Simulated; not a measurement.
# Ca12S11C, PBE: a self-consistent calculation at fixed positions

Program: an electronic-structure code (development build), plane waves with its own PAW datasets. The cell is a crystal's, with a point defect. It was generated, and needn't be a real material.

## Input

Lengths are in Å, energies in eV and positions fractional. Keys for the starting density, mixing and convergence are left out.

```yaml
crystal:
  lattice:
    - [0.0, 5.64232772, 5.64232772]
    - [5.64232772, 0.0, 5.64232772]
    - [8.46349158, 8.46349158, 0.0]
  atoms:
    - { symbol: Ca, position: [0.0, 0.0, 0.0] }
    - { symbol: Ca, position: [0.0, 0.0, 0.333333333] }
    - { symbol: Ca, position: [0.997749288, 0.997749288, 0.668167141] }
    - { symbol: Ca, position: [0.997749288, 0.502250712, 0.998499525] }
    - { symbol: Ca, position: [0.0, 0.5, 0.333333333] }
    - { symbol: Ca, position: [0.997749288, 0.502250712, 0.668167141] }
    - { symbol: Ca, position: [0.502250712, 0.997749288, 0.998499525] }
    - { symbol: Ca, position: [0.5, 0.0, 0.333333333] }
    - { symbol: Ca, position: [0.502250712, 0.997749288, 0.668167141] }
    - { symbol: Ca, position: [0.502250712, 0.502250712, 0.998499525] }
    - { symbol: Ca, position: [0.5, 0.5, 0.333333333] }
    - { symbol: Ca, position: [0.5, 0.5, 0.666666667] }
    - { symbol: S, position: [0.25, 0.25, 0.166666667] }
    - { symbol: S, position: [0.25, 0.25, 0.5] }
    - { symbol: S, position: [0.25, 0.25, 0.833333333] }
    - { symbol: S, position: [0.25, 0.75, 0.166666667] }
    - { symbol: S, position: [0.25, 0.75, 0.5] }
    - { symbol: S, position: [0.25, 0.75, 0.833333333] }
    - { symbol: S, position: [0.75, 0.25, 0.166666667] }
    - { symbol: S, position: [0.75, 0.25, 0.5] }
    - { symbol: S, position: [0.75, 0.25, 0.833333333] }
    - { symbol: S, position: [0.75, 0.75, 0.166666667] }
    - { symbol: S, position: [0.75, 0.75, 0.5] }
    - { symbol: C, position: [0.75, 0.75, 0.833333333], spin: 2.0 }
kpoints:
  mp_grid: { grid: [3, 3, 2], shift: [0.0, 0.0, 0.0] }
magnetization:
  spin_polarized: true
scf:
  occupations: { method: fermi_dirac }
hamiltonian:
  pseudopotentials: { kind: paw }
  xc: pbe
basis:
  ecutwfc: 420
```

## Result

- Free energy: -32020.7082 eV per cell, -1334.1962 eV per atom (its zero depends on the PAW datasets)
- Energy extrapolated to zero smearing: -32020.6457 eV per cell
- Valence electrons: 190
- k-points at the start of the run: 8
- Spin: collinear
- Total spin moment of the cell: about 2.0 μB

Electrons near each atom are the smooth valence density's integral over a sphere (radii in Å: Ca 1.40, S 1.32, C 1.06). The spheres may overlap, only waves up to 11 Å⁻¹ are summed, and the values aren't ionic charges. The spin moments are the program's own, from other spheres that don't overlap.

| Atom | Electrons | Spin moment, μB |
|---|---|---|
| Ca 1 | 8.49 | 0.00 |
| Ca 2 | 8.49 | 0.00 |
| Ca 3 | 8.47 | 0.02 |
| Ca 4 | 8.47 | 0.02 |
| Ca 5 | 8.49 | 0.00 |
| Ca 6 | 8.47 | 0.02 |
| Ca 7 | 8.47 | 0.02 |
| Ca 8 | 8.49 | 0.00 |
| Ca 9 | 8.47 | 0.02 |
| Ca 10 | 8.47 | 0.02 |
| Ca 11 | 8.49 | 0.00 |
| Ca 12 | 8.49 | 0.00 |
| S 13 | 5.41 | 0.01 |
| S 14 | 5.41 | 0.01 |
| S 15 | 5.41 | 0.02 |
| S 16 | 5.42 | 0.01 |
| S 17 | 5.42 | 0.01 |
| S 18 | 5.41 | 0.01 |
| S 19 | 5.42 | 0.01 |
| S 20 | 5.42 | 0.01 |
| S 21 | 5.41 | 0.01 |
| S 22 | 5.42 | 0.01 |
| S 23 | 5.42 | 0.01 |
| C 24 | 3.29 | 1.31 |

Long-wave Fourier components of the smooth valence density, as its integral over the cell times exp(-iG·r), in electrons:

| h k l | d, Å | Re | Im |
|---|---|---|---|
| 0 0 1 | 9.773 | -0.65 | -1.12 |
| 1 1 1 | 6.910 | 0.50 | 0.87 |
| 0 1 0 | 6.515 | 0.00 | -0.80 |
| 0 1 1 | 6.515 | 1.05 | -0.61 |
| 1 0 0 | 6.515 | 0.00 | -0.80 |
| 1 0 1 | 6.515 | 1.05 | -0.61 |
| 1 1 0 | 5.642 | 1.34 | 0.00 |
| 1 1 2 | 5.642 | -0.35 | 0.61 |
| 0 0 2 | 4.886 | 0.18 | -0.32 |
| 0 1 -1 | 4.740 | -0.61 | -0.35 |
| 1 0 -1 | 4.740 | -0.61 | -0.35 |
| 0 1 2 | 4.740 | 1.12 | 0.65 |
| 1 0 2 | 4.740 | 1.12 | 0.65 |
| 1 1 3 | 3.990 | -0.81 | 0.00 |

This state isn't known to be the ground state.
